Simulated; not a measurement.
# GaHGeCaLaB6, RPBE: a self-consistent calculation at fixed positions

Program: an electronic-structure code (development build), plane waves with its own PAW datasets. The cell is a stack of two films. It was generated, and needn't be a real material.

## Input

Lengths are in Å, energies in eV and positions fractional. Keys for the starting density, mixing and convergence are left out.

```yaml
crystal:
  lattice:
    - [4.256228, -0.058443, -0.004825]
    - [-0.063006, 4.578991, 0.014162]
    - [-0.00953, 0.025945, 8.377827]
  atoms:
    - { symbol: Ga, position: [0.903308, 0.744063, 0.081372] }
    - { symbol: H, position: [0.902272, 0.100302, 0.078012] }
    - { symbol: Ge, position: [0.90813, 0.593271, 0.397563] }
    - { symbol: Ca, position: [0.408295, 0.1679, 0.236331] }
    - { symbol: La, position: [0.548025, 0.015226, 0.837039] }
    - { symbol: B, position: [0.756033, 0.494506, 0.598245] }
    - { symbol: B, position: [0.043453, 0.203642, 0.59481] }
    - { symbol: B, position: [0.347703, 0.506751, 0.59511] }
    - { symbol: B, position: [0.048766, 0.80588, 0.602018] }
    - { symbol: B, position: [0.054653, 0.500637, 0.922963] }
    - { symbol: B, position: [0.052474, 0.505114, 0.73634] }
kpoints:
  mp_grid: { grid: [4, 4, 2], shift: [0.0, 0.5, 0.5] }
magnetization:
  spin_polarized: false
scf:
  occupations: { method: fermi_dirac }
  lower_state_search: "off"
hamiltonian:
  pseudopotentials: { kind: paw }
  xc: rpbe
basis:
  ecutwfc: 420
```

## Result

- Free energy: -17126.8939 eV per cell, -1556.9904 eV per atom (its zero depends on the PAW datasets)
- Energy extrapolated to zero smearing: -17126.8524 eV per cell
- Valence electrons: 67
- k-points at the start of the run: 16
- Spin: not polarised

Electrons near each atom are the smooth valence density's integral over a sphere (radii in Å: Ga 1.40, H 0.66, Ge 1.40, Ca 1.40, La 1.40, B 1.15). The spheres may overlap, only waves up to 11 Å⁻¹ are summed, and the values aren't ionic charges.

| Atom | Electrons |
|---|---|
| Ga 1 | 12.49 |
| H 2 | 0.66 |
| Ge 3 | 13.35 |
| Ca 4 | 8.38 |
| La 5 | 8.19 |
| B 6 | 3.55 |
| B 7 | 2.98 |
| B 8 | 3.10 |
| B 9 | 3.16 |
| B 10 | 3.04 |
| B 11 | 3.66 |

Long-wave Fourier components of the smooth valence density, as its integral over the cell times exp(-iG·r), in electrons:

| h k l | d, Å | Re | Im |
|---|---|---|---|
| 0 0 1 | 8.378 | -0.03 | -4.99 |
| 0 1 0 | 4.578 | -6.59 | 9.91 |
| 1 0 0 | 4.255 | 13.8 | 8.60 |
| 0 0 2 | 4.189 | 1.40 | -0.86 |
| 0 1 1 | 4.027 | 14.6 | 5.81 |
| 0 1 -1 | 4.007 | 8.60 | 0.30 |
| 1 0 -1 | 3.797 | -6.17 | 6.16 |
| 1 0 1 | 3.791 | -0.43 | -3.46 |
| 1 -1 0 | 3.160 | -3.83 | -20.7 |
| 0 1 2 | 3.100 | -5.11 | 7.07 |
| 0 1 -2 | 3.081 | -8.80 | 15.0 |
| 1 1 0 | 3.075 | -24.4 | 12.0 |
| 1 0 -2 | 2.988 | 14.7 | 9.18 |
| 1 0 2 | 2.982 | 10.8 | 4.39 |

This state isn't known to be the ground state.
